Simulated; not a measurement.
# Mn2S4Cs4, a composed functional: a self-consistent calculation at fixed positions

Program: an electronic-structure code (development build), plane waves with its own PAW datasets. The cell is a known structure type with other elements put in, then strained and with its atoms displaced. It was generated, and needn't be a real material.

## Input

Lengths are in Å, energies in eV and positions fractional. Keys for the starting density, mixing and convergence are left out.

```yaml
crystal:
  lattice:
    - [-0.008922, -0.069083, 6.356867]
    - [7.07811, 0.110074, -0.01013]
    - [3.647389, 7.105812, -3.257517]
  atoms:
    - { symbol: Mn, position: [0.220492, 0.018155, 0.985972] }
    - { symbol: Mn, position: [0.7457, 0.009748, 0.993008] }
    - { symbol: S, position: [0.887786, 0.276809, 0.802324] }
    - { symbol: S, position: [0.094509, 0.71629, 0.196017] }
    - { symbol: S, position: [0.598933, 0.055663, 0.21291] }
    - { symbol: S, position: [0.384143, 0.910326, 0.808096] }
    - { symbol: Cs, position: [0.144548, 0.225174, 0.295621] }
    - { symbol: Cs, position: [0.836156, 0.810481, 0.701659] }
    - { symbol: Cs, position: [0.351649, 0.501331, 0.696745] }
    - { symbol: Cs, position: [0.67744, 0.516021, 0.310427] }
kpoints:
  mp_grid: { grid: [3, 3, 3], shift: [0.0, 0.0, 0.5] }
magnetization:
  spin_polarized: false
scf:
  occupations: { method: gaussian, width: 0.0796 }
  lower_state_search: "off"
hamiltonian:
  pseudopotentials: { kind: paw }
  xc: { exchange: rpbe, correlation: pbe }
basis:
  ecutwfc: 420
```

## Result

- Free energy: -34155.4486 eV per cell, -3415.5449 eV per atom (its zero depends on the PAW datasets)
- Energy extrapolated to zero smearing: -34155.4305 eV per cell
- Valence electrons: 90
- k-points at the start of the run: 14
- Spin: not polarised

Electrons near each atom are the smooth valence density's integral over a sphere (radii in Å: Mn 1.40, S 1.32, Cs 1.40). The spheres may overlap, only waves up to 11 Å⁻¹ are summed, and the values aren't ionic charges.

| Atom | Electrons |
|---|---|
| Mn 1 | 14.27 |
| Mn 2 | 14.23 |
| S 3 | 5.38 |
| S 4 | 5.31 |
| S 5 | 5.25 |
| S 6 | 5.27 |
| Cs 7 | 6.73 |
| Cs 8 | 6.73 |
| Cs 9 | 6.72 |
| Cs 10 | 6.73 |

Long-wave Fourier components of the smooth valence density, as its integral over the cell times exp(-iG·r), in electrons:

| h k l | d, Å | Re | Im |
|---|---|---|---|
| 0 0 1 | 7.013 | 25.2 | 1.66 |
| 0 1 1 | 6.396 | 26.4 | 0.59 |
| 0 1 0 | 6.242 | 24.5 | -1.05 |
| 1 0 -1 | 5.836 | 1.67 | 0.49 |
| 1 0 0 | 5.743 | 2.83 | 1.28 |
| 1 -1 -1 | 4.734 | 1.14 | -0.90 |
| 1 1 0 | 4.723 | -0.33 | -0.63 |
| 1 -1 -2 | 3.991 | 0.11 | -0.24 |
| 0 1 2 | 3.956 | 31.4 | 0.52 |
| 1 1 1 | 3.925 | 1.20 | 3.08 |
| 1 1 -1 | 3.909 | 2.23 | -3.29 |
| 1 -1 0 | 3.859 | 2.81 | 1.92 |
| 0 1 -1 | 3.847 | 31.0 | -3.90 |
| 1 0 -2 | 3.805 | 1.34 | -0.44 |

This state isn't known to be the ground state.
